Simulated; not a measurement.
# B8Lu4, PBE: a self-consistent calculation at fixed positions

Program: an electronic-structure code (development build), plane waves with its own PAW datasets. The cell is disordered. It was generated, and needn't be a real material.

## Input

Lengths are in Å, energies in eV and positions fractional. Keys for the starting density, mixing and convergence are left out.

```yaml
crystal:
  lattice:
    - [5.099221, -0.514623, -1.193289]
    - [0.529214, 5.117128, -1.269521]
    - [-0.107067, -0.033739, 5.251975]
  atoms:
    - { symbol: B, position: [0.530876, 0.559964, 0.508564] }
    - { symbol: B, position: [0.535774, 0.752776, 0.954737] }
    - { symbol: B, position: [0.749543, 0.326946, 0.619237] }
    - { symbol: B, position: [0.734494, 0.490006, 0.990693] }
    - { symbol: B, position: [0.440434, 0.39696, 0.729052] }
    - { symbol: B, position: [0.258847, 0.483321, 0.975003] }
    - { symbol: B, position: [0.672571, 0.778559, 0.366962] }
    - { symbol: B, position: [0.864597, 0.188544, 0.893463] }
    - { symbol: Lu, position: [0.310634, 0.958851, 0.574544] }
    - { symbol: Lu, position: [0.929008, 0.746054, 0.791731] }
    - { symbol: Lu, position: [0.556928, 0.192492, 0.157036] }
    - { symbol: Lu, position: [0.091522, 0.396959, 0.338631] }
kpoints:
  mp_grid: { grid: [4, 4, 4], shift: [0.0, 0.0, 0.5] }
magnetization:
  spin_polarized: false
scf:
  occupations: { method: fermi_dirac }
  lower_state_search: "off"
hamiltonian:
  pseudopotentials: { kind: paw }
  xc: pbe
basis:
  ecutwfc: 420
```

## Result

- Free energy: -60169.6382 eV per cell, -5014.1365 eV per atom (its zero depends on the PAW datasets)
- Energy extrapolated to zero smearing: -60169.5636 eV per cell
- Valence electrons: 124
- k-points at the start of the run: 32
- Spin: not polarised

Electrons near each atom are the smooth valence density's integral over a sphere (radii in Å: B 1.15, Lu 1.40). The spheres may overlap, only waves up to 11 Å⁻¹ are summed, and the values aren't ionic charges.

| Atom | Electrons |
|---|---|
| B 1 | 3.44 |
| B 2 | 3.05 |
| B 3 | 3.32 |
| B 4 | 3.51 |
| B 5 | 3.46 |
| B 6 | 2.88 |
| B 7 | 2.77 |
| B 8 | 3.15 |
| Lu 9 | 23.25 |
| Lu 10 | 23.59 |
| Lu 11 | 23.60 |
| Lu 12 | 23.47 |

Long-wave Fourier components of the smooth valence density, as the integral over the cell of the density times exp(-iG·r), in electrons:

| h k l | d, Å | Re | Im |
|---|---|---|---|
| 0 1 0 | 5.133 | 2.34 | -6.61 |
| 1 0 0 | 5.101 | 2.75 | -8.56 |
| 0 0 1 | 4.941 | -10.2 | -0.93 |
| 0 1 -1 | 4.088 | 37.4 | -17.3 |
| 1 0 -1 | 4.070 | -2.54 | 12.6 |
| 1 -1 0 | 3.627 | -19.5 | -25.5 |
| 1 1 0 | 3.610 | -26.3 | 12.8 |
| 1 1 -1 | 3.544 | 2.92 | 20.9 |
| 0 1 1 | 3.195 | -44.1 | 8.94 |
| 1 0 1 | 3.188 | -8.77 | 37.4 |
| 1 -1 1 | 2.924 | 30.5 | 10.4 |
| 1 -1 -1 | 2.923 | -17.8 | -21.5 |
| 0 2 0 | 2.567 | -9.68 | 13.0 |
| 2 0 0 | 2.550 | 15.3 | -1.32 |

This state isn't known to be the ground state.
